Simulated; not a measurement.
# O8Er4Re4, PBE: a self-consistent calculation at fixed positions

Program: an electronic-structure code (development build), plane waves with its own PAW datasets. The cell is a known structure type with other elements put in, then strained and with its atoms displaced. It was generated, and needn't be a real material.

## Input

Lengths are in Å, energies in eV and positions fractional. Keys for the starting density, mixing and convergence are left out.

```yaml
crystal:
  lattice:
    - [6.251419, 0.019955, -0.171906]
    - [0.020236, 6.271539, 0.029155]
    - [-3.172474, 0.015959, 5.732102]
  atoms:
    - { symbol: O, position: [0.462246, 0.39893, 0.242649] }
    - { symbol: O, position: [0.567231, 0.891453, 0.259625] }
    - { symbol: O, position: [0.529586, 0.61333, 0.728514] }
    - { symbol: O, position: [0.442547, 0.123765, 0.719903] }
    - { symbol: O, position: [0.980799, 0.207443, 0.157924] }
    - { symbol: O, position: [0.989148, 0.636624, 0.348072] }
    - { symbol: O, position: [0.026989, 0.840748, 0.840168] }
    - { symbol: O, position: [0.004962, 0.37014, 0.658919] }
    - { symbol: Er, position: [0.223883, 0.141317, 0.987211] }
    - { symbol: Er, position: [0.731978, 0.632639, 0.542568] }
    - { symbol: Er, position: [0.745863, 0.8704, 0.017985] }
    - { symbol: Er, position: [0.228331, 0.396999, 0.443198] }
    - { symbol: Re, position: [0.290782, 0.637561, 0.070275] }
    - { symbol: Re, position: [0.725864, 0.154056, 0.471922] }
    - { symbol: Re, position: [0.735974, 0.366308, 0.950971] }
    - { symbol: Re, position: [0.24782, 0.876157, 0.539395] }
kpoints:
  mp_grid: { grid: [4, 3, 3], shift: [0.0, 0.5, 0.0] }
magnetization:
  spin_polarized: false
scf:
  occupations: { method: fermi_dirac }
  lower_state_search: "off"
hamiltonian:
  pseudopotentials: { kind: paw }
  xc: pbe
basis:
  ecutwfc: 420
```

## Result

- Free energy: -96354.8033 eV per cell, -6022.1752 eV per atom (its zero depends on the PAW datasets)
- Energy extrapolated to zero smearing: -96353.8341 eV per cell
- Valence electrons: 196
- k-points at the start of the run: 19
- Spin: not polarised

Electrons near each atom are the smooth valence density's integral over a sphere (radii in Å: O 0.95, Er 1.40, Re 1.40). The spheres may overlap, only waves up to 11 Å⁻¹ are summed, and the values aren't ionic charges.

| Atom | Electrons |
|---|---|
| O 1 | 5.81 |
| O 2 | 5.69 |
| O 3 | 5.75 |
| O 4 | 5.66 |
| O 5 | 5.91 |
| O 6 | 5.73 |
| O 7 | 5.70 |
| O 8 | 5.67 |
| Er 9 | 20.22 |
| Er 10 | 20.38 |
| Er 11 | 20.12 |
| Er 12 | 20.56 |
| Re 13 | 13.86 |
| Re 14 | 13.47 |
| Re 15 | 14.05 |
| Re 16 | 13.52 |

Long-wave Fourier components of the smooth valence density, as its integral over the cell times exp(-iG·r), in electrons:

| h k l | d, Å | Re | Im |
|---|---|---|---|
| 0 1 0 | 6.271 | -6.94 | -0.14 |
| 0 0 1 | 5.643 | -1.69 | -2.87 |
| 1 0 -1 | 5.552 | 9.53 | -0.05 |
| 1 0 0 | 5.386 | -1.69 | 0.48 |
| 0 1 1 | 4.214 | 22.8 | 0.76 |
| 0 1 -1 | 4.175 | 28.7 | -6.73 |
| 1 1 -1 | 4.160 | -12.6 | -4.66 |
| 1 -1 -1 | 4.154 | -9.89 | 1.79 |
| 1 1 0 | 4.107 | -19.3 | -4.41 |
| 1 -1 0 | 4.066 | 20.1 | 7.09 |
| 1 0 -2 | 3.275 | 3.93 | -2.57 |
| 1 0 1 | 3.173 | -4.47 | 0.32 |
| 0 2 0 | 3.136 | -10.2 | 1.97 |
| 2 0 -1 | 3.125 | -3.36 | 3.71 |

This state isn't known to be the ground state.
